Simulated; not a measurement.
# Fe6Ge6Mg, PBE: a self-consistent calculation at fixed positions

Program: an electronic-structure code (development build), plane waves with its own PAW datasets. The cell is a slab in vacuum. It was generated, and needn't be a real material.

## Input

Lengths are in Å, energies in eV and positions fractional. Keys for the starting density, mixing and convergence are left out.

```yaml
crystal:
  lattice:
    - [5.014152, 0.0, 0.0]
    - [-0.687095, -8.533766, 0.0]
    - [0.0, 0.0, 20.6425417]
  atoms:
    - { symbol: Fe, position: [0.888578, 0.225471, 0.58275277], spin: 4.0 }
    - { symbol: Fe, position: [0.668015, 0.245205, 0.48633196], spin: -4.0 }
    - { symbol: Fe, position: [0.373766, 0.226436, 0.58005201], spin: 4.0 }
    - { symbol: Fe, position: [0.391047, 0.732979, 0.588229], spin: -4.0 }
    - { symbol: Fe, position: [0.665152, 0.735718, 0.48139359], spin: 4.0 }
    - { symbol: Fe, position: [0.891818, 0.724073, 0.58701191], spin: -4.0 }
    - { symbol: Ge, position: [0.630028, 0.975315, 0.55103906], spin: 0.0 }
    - { symbol: Ge, position: [0.690805, 0.996699, 0.42070396], spin: 0.0 }
    - { symbol: Mg, position: [0.150567, 0.986882, 0.48565004], spin: 0.0 }
    - { symbol: Ge, position: [0.195486, 0.349244, 0.48706706], spin: 0.0 }
    - { symbol: Ge, position: [0.161172, 0.644806, 0.47980423], spin: 0.0 }
    - { symbol: Ge, position: [0.643645, 0.479329, 0.54895156], spin: 0.0 }
    - { symbol: Ge, position: [0.706296, 0.507307, 0.411771], spin: 0.0 }
kpoints:
  mp_grid: { grid: [4, 2, 1], shift: [0.0, 0.0, 0.0] }
magnetization:
  spin_polarized: true
scf:
  occupations: { method: fermi_dirac, width: 0.0105 }
hamiltonian:
  pseudopotentials: { kind: paw }
  xc: pbe
efield:
  axis: 3
  dipole_correction: true
basis:
  ecutwfc: 420
```

## Result

- Free energy: -54568.2614 eV per cell, -4197.5586 eV per atom (its zero depends on the PAW datasets)
- Energy extrapolated to zero smearing: -54568.2583 eV per cell
- Valence electrons: 190
- k-points at the start of the run: 6
- Spin: collinear
- Total spin moment of the cell: about -0.6 μB

Electrons near each atom are the smooth valence density's integral over a sphere (radii in Å: Fe 1.40, Ge 1.40, Mg 1.40). The spheres may overlap, only waves up to 11 Å⁻¹ are summed, and the values aren't ionic charges. The spin moments are the program's own, from other spheres that don't overlap.

| Atom | Electrons | Spin moment, μB |
|---|---|---|
| Fe 1 | 15.56 | 2.54 |
| Fe 2 | 15.84 | 2.00 |
| Fe 3 | 15.61 | 2.43 |
| Fe 4 | 15.43 | -2.71 |
| Fe 5 | 15.81 | -2.02 |
| Fe 6 | 15.44 | -2.75 |
| Ge 7 | 13.14 | 0.00 |
| Ge 8 | 12.80 | 0.00 |
| Mg 9 | 8.89 | -0.01 |
| Ge 10 | 12.98 | -0.06 |
| Ge 11 | 12.93 | 0.04 |
| Ge 12 | 13.09 | 0.00 |
| Ge 13 | 12.64 | 0.00 |

Long-wave Fourier components of the smooth valence density, as the integral over the cell of the density times exp(-iG·r), in electrons:

| h k l | d, Å | Re | Im |
|---|---|---|---|
| 0 0 1 | 20.642 | -174 | 19.8 |
| 0 0 2 | 10.321 | 131 | -32.9 |
| 0 1 0 | 8.534 | -6.87 | 1.66 |
| 0 1 1 | 7.886 | 6.69 | 0.97 |
| 0 1 -1 | 7.886 | 6.16 | -2.59 |
| 0 0 3 | 6.881 | -75.2 | 35.3 |
| 0 1 2 | 6.577 | -6.59 | -4.24 |
| 0 1 -2 | 6.577 | -4.12 | 1.65 |
| 0 1 3 | 5.356 | 7.44 | 6.79 |
| 0 1 -3 | 5.356 | 1.08 | 0.42 |
| 0 0 4 | 5.161 | 21.8 | -26.4 |
| 1 0 0 | 4.998 | -21.0 | 35.7 |
| 1 0 1 | 4.858 | 25.0 | -32.3 |
| 1 0 -1 | 4.858 | 13.5 | -30.9 |

This state isn't known to be the ground state.
